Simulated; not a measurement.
# Ag2Te3Ga2, r2SCAN0: a self-consistent calculation at fixed positions

Program: an electronic-structure code (development build), plane waves with its own PAW datasets. The cell is a crystal's, with a point defect. It was generated, and needn't be a real material.

## Input

Lengths are in Å, energies in eV and positions fractional. Keys for the starting density, mixing and convergence are left out.

```yaml
crystal:
  lattice:
    - [0.107199, 6.175278, 0.085554]
    - [6.266607, 0.107199, 0.121665]
    - [3.071391, 3.060011, -5.736797]
  atoms:
    - { symbol: Ag, position: [0.021145, 0.988673, 0.974351] }
    - { symbol: Ag, position: [0.764924, 0.272957, 0.464213] }
    - { symbol: Te, position: [0.369987, 0.375199, 0.714764] }
    - { symbol: Te, position: [0.640652, 0.120924, 0.247382] }
    - { symbol: Te, position: [0.840646, 0.839133, 0.743859] }
    - { symbol: Ga, position: [0.491061, 0.50721, 0.033021] }
    - { symbol: Ga, position: [0.2573, 0.751365, 0.509559] }
kpoints:
  mp_grid: { grid: [2, 2, 2], shift: [0, 0, 0] }
magnetization:
  spin_polarized: false
scf:
  occupations: { method: fermi_dirac, width: 0.0572 }
hamiltonian:
  pseudopotentials: { kind: paw }
  xc: r2scan0
basis:
  ecutwfc: 500
```

## Result

The hybrid ran on the mesh above. Its free energy and density were then corrected to a 3×3×3 mesh, by adding the change that an r2SCAN run showed between the two meshes.

- Free energy: -43768.7417 eV per cell, -6252.6774 eV per atom (its zero depends on the PAW datasets)
- Valence electrons: 112
- k-points at the start of the run: 8
- Spin: not polarised

Electrons near each atom are the smooth valence density's integral over a sphere (radii in Å: Ag 1.40, Te 1.40, Ga 1.40). The spheres may overlap, only waves up to 11 Å⁻¹ are summed, and the values aren't ionic charges.

| Atom | Electrons |
|---|---|
| Ag 1 | 18.04 |
| Ag 2 | 18.17 |
| Te 3 | 14.24 |
| Te 4 | 14.25 |
| Te 5 | 14.24 |
| Ga 6 | 11.85 |
| Ga 7 | 11.90 |

Long-wave Fourier components of the smooth valence density, as its integral over the cell times exp(-iG·r), in electrons:

| h k l | d, Å | Re | Im |
|---|---|---|---|
| 0 0 1 | 5.835 | -3.23 | 10.5 |
| 0 1 0 | 5.607 | 10.3 | -10.8 |
| 1 0 0 | 5.517 | -4.29 | 14.2 |
| 0 1 1 | 5.430 | -6.27 | 1.62 |
| 1 0 1 | 5.396 | 18.8 | 5.55 |
| 1 1 1 | 4.471 | -10.6 | -8.53 |
| 1 -1 0 | 4.323 | 11.9 | -0.53 |
| 1 1 0 | 3.632 | 43.7 | 27.1 |
| 1 -1 1 | 3.486 | 44.8 | 32.7 |
| 1 1 2 | 3.471 | 55.1 | -28.1 |
| 1 -1 -1 | 3.461 | 41.4 | -35.3 |
| 0 1 -1 | 3.363 | 19.7 | 10.7 |
| 1 0 -1 | 3.331 | -5.81 | -13.7 |
| 1 0 2 | 3.252 | 2.97 | 2.35 |

This state isn't known to be the ground state.
